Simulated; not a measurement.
# Cu2O4H4, PBE: a self-consistent calculation at fixed positions

Program: an electronic-structure code (development build), plane waves with its own PAW datasets. The cell is a slab in vacuum. It was generated, and needn't be a real material.

## Input

Lengths are in Å, energies in eV and positions fractional. Keys for the starting density, mixing and convergence are left out.

```yaml
crystal:
  lattice:
    - [5.300532, 0.0, 0.0]
    - [0.042155, 5.076852, 0.0]
    - [0.0, 0.0, 14.425429]
  atoms:
    - { symbol: Cu, position: [0.663537, 0.745464, 0.034186] }
    - { symbol: Cu, position: [0.488614, 0.253851, 0.161262] }
    - { symbol: O, position: [0.970909, 0.764465, 0.108863] }
    - { symbol: O, position: [0.186167, 0.245963, 0.082069] }
    - { symbol: O, position: [0.517998, 0.809201, 0.155995] }
    - { symbol: O, position: [0.636562, 0.31929, 0.033411] }
    - { symbol: H, position: [0.050394, 0.595647, 0.095424] }
    - { symbol: H, position: [0.075728, 0.081598, 0.09568] }
    - { symbol: H, position: [0.332882, 0.808911, 0.169079] }
    - { symbol: H, position: [0.797158, 0.309942, 0.02087] }
kpoints:
  mp_grid: { grid: [4, 4, 1], shift: [0.5, 0.5, 0.0] }
magnetization:
  spin_polarized: false
scf:
  occupations: { method: fermi_dirac }
  lower_state_search: "off"
hamiltonian:
  pseudopotentials: { kind: paw }
  xc: pbe
basis:
  ecutwfc: 420
```

## Result

- Free energy: -15576.1513 eV per cell, -1557.6151 eV per atom (its zero depends on the PAW datasets)
- Energy extrapolated to zero smearing: -15575.9681 eV per cell
- Valence electrons: 66
- k-points at the start of the run: 8
- Spin: not polarised

Electrons near each atom are the smooth valence density's integral over a sphere (radii in Å: Cu 1.40, O 0.95, H 0.66). The spheres may overlap, only waves up to 11 Å⁻¹ are summed, and the values aren't ionic charges.

| Atom | Electrons |
|---|---|
| Cu 1 | 18.40 |
| Cu 2 | 18.23 |
| O 3 | 5.76 |
| O 4 | 5.66 |
| O 5 | 5.71 |
| O 6 | 5.84 |
| H 7 | 1.05 |
| H 8 | 0.89 |
| H 9 | 0.98 |
| H 10 | 1.35 |

Long-wave Fourier components of the smooth valence density, as its integral over the cell times exp(-iG·r), in electrons:

| h k l | d, Å | Re | Im |
|---|---|---|---|
| 0 0 1 | 14.425 | 50.1 | -34.8 |
| 0 0 2 | 7.213 | 16.6 | -44.5 |
| 1 0 0 | 5.300 | -26.1 | 13.5 |
| 0 1 0 | 5.077 | -0.55 | 0.15 |
| 1 0 1 | 4.975 | -15.9 | 30.5 |
| 1 0 -1 | 4.975 | -17.6 | -2.31 |
| 0 0 3 | 4.809 | -7.01 | -28.1 |
| 0 1 1 | 4.789 | -7.44 | 3.18 |
| 0 1 -1 | 4.789 | 4.55 | 5.85 |
| 1 0 2 | 4.271 | 4.12 | 31.5 |
| 1 0 -2 | 4.271 | -1.74 | -1.60 |
| 0 1 2 | 4.152 | -7.30 | 11.8 |
| 0 1 -2 | 4.152 | 0.91 | 13.9 |
| 1 1 0 | 3.682 | -15.7 | 6.17 |

This state isn't known to be the ground state.
